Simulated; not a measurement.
# Ba2Au2Na2H6, r2SCAN: a self-consistent calculation at fixed positions

Program: an electronic-structure code (development build), plane waves with its own PAW datasets. The cell is a known structure type with other elements put in, then strained and with its atoms displaced. It was generated, and needn't be a real material.

## Input

Lengths are in Å, energies in eV and positions fractional. Keys for the starting density, mixing and convergence are left out.

```yaml
crystal:
  lattice:
    - [3.020904, 5.30474, -0.012874]
    - [-2.972562, 5.276829, -0.066198]
    - [0.053439, -0.045751, 6.198216]
  atoms:
    - { symbol: Ba, position: [0.677738, 0.657442, 0.25131] }
    - { symbol: Ba, position: [0.329399, 0.340397, 0.736154] }
    - { symbol: Au, position: [0.333698, 0.326045, 0.245689] }
    - { symbol: Au, position: [0.664437, 0.668397, 0.745616] }
    - { symbol: Na, position: [0.00542, 0.995352, 0.995335] }
    - { symbol: Na, position: [0.01155, 0.998589, 0.494216] }
    - { symbol: H, position: [0.156283, 0.150953, 0.241499] }
    - { symbol: H, position: [0.839548, 0.308844, 0.746986] }
    - { symbol: H, position: [0.684206, 0.170213, 0.250297] }
    - { symbol: H, position: [0.845443, 0.842327, 0.746883] }
    - { symbol: H, position: [0.148952, 0.687598, 0.242969] }
    - { symbol: H, position: [0.314105, 0.856817, 0.756409] }
kpoints:
  mp_grid: { grid: [4, 4, 3], shift: [0.5, 0.5, 0.0] }
magnetization:
  spin_polarized: false
scf:
  occupations: { method: fermi_dirac }
  lower_state_search: "off"
hamiltonian:
  pseudopotentials: { kind: paw }
  xc: r2scan
basis:
  ecutwfc: 500
```

## Result

- Free energy: -41331.8487 eV per cell, -3444.3207 eV per atom (its zero depends on the PAW datasets)
- Energy extrapolated to zero smearing: -41331.7899 eV per cell
- Valence electrons: 82
- k-points at the start of the run: 24
- Spin: not polarised

Electrons near each atom are the smooth valence density's integral over a sphere (radii in Å: Ba 1.40, Au 1.40, Na 1.40, H 0.66). The spheres may overlap, only waves up to 11 Å⁻¹ are summed, and the values aren't ionic charges.

| Atom | Electrons |
|---|---|
| Ba 1 | 7.38 |
| Ba 2 | 7.38 |
| Au 3 | 17.97 |
| Au 4 | 17.97 |
| Na 5 | 8.37 |
| Na 6 | 8.36 |
| H 7 | 0.63 |
| H 8 | 0.63 |
| H 9 | 0.63 |
| H 10 | 0.63 |
| H 11 | 0.63 |
| H 12 | 0.64 |

Long-wave Fourier components of the smooth valence density, as its integral over the cell times exp(-iG·r), in electrons:

| h k l | d, Å | Re | Im |
|---|---|---|---|
| 0 0 1 | 6.197 | -0.61 | -0.08 |
| 1 1 0 | 5.290 | -6.28 | -0.87 |
| 1 0 0 | 5.236 | -5.39 | -0.76 |
| 0 1 0 | 5.193 | -5.38 | -0.09 |
| 1 1 -1 | 4.054 | -16.6 | 0.10 |
| 0 1 -1 | 4.026 | 18.2 | 0.14 |
| 1 0 1 | 4.015 | -16.6 | -0.60 |
| 1 1 1 | 3.994 | 17.1 | 1.31 |
| 1 0 -1 | 3.984 | 17.1 | 0.26 |
| 0 1 1 | 3.937 | -17.4 | -0.49 |
| 0 0 2 | 3.099 | -22.0 | -1.12 |
| 2 1 0 | 3.052 | 42.8 | -0.52 |
| 1 2 0 | 3.027 | 42.5 | 0.33 |
| 1 -1 0 | 2.996 | 42.1 | -1.65 |

This state isn't known to be the ground state.
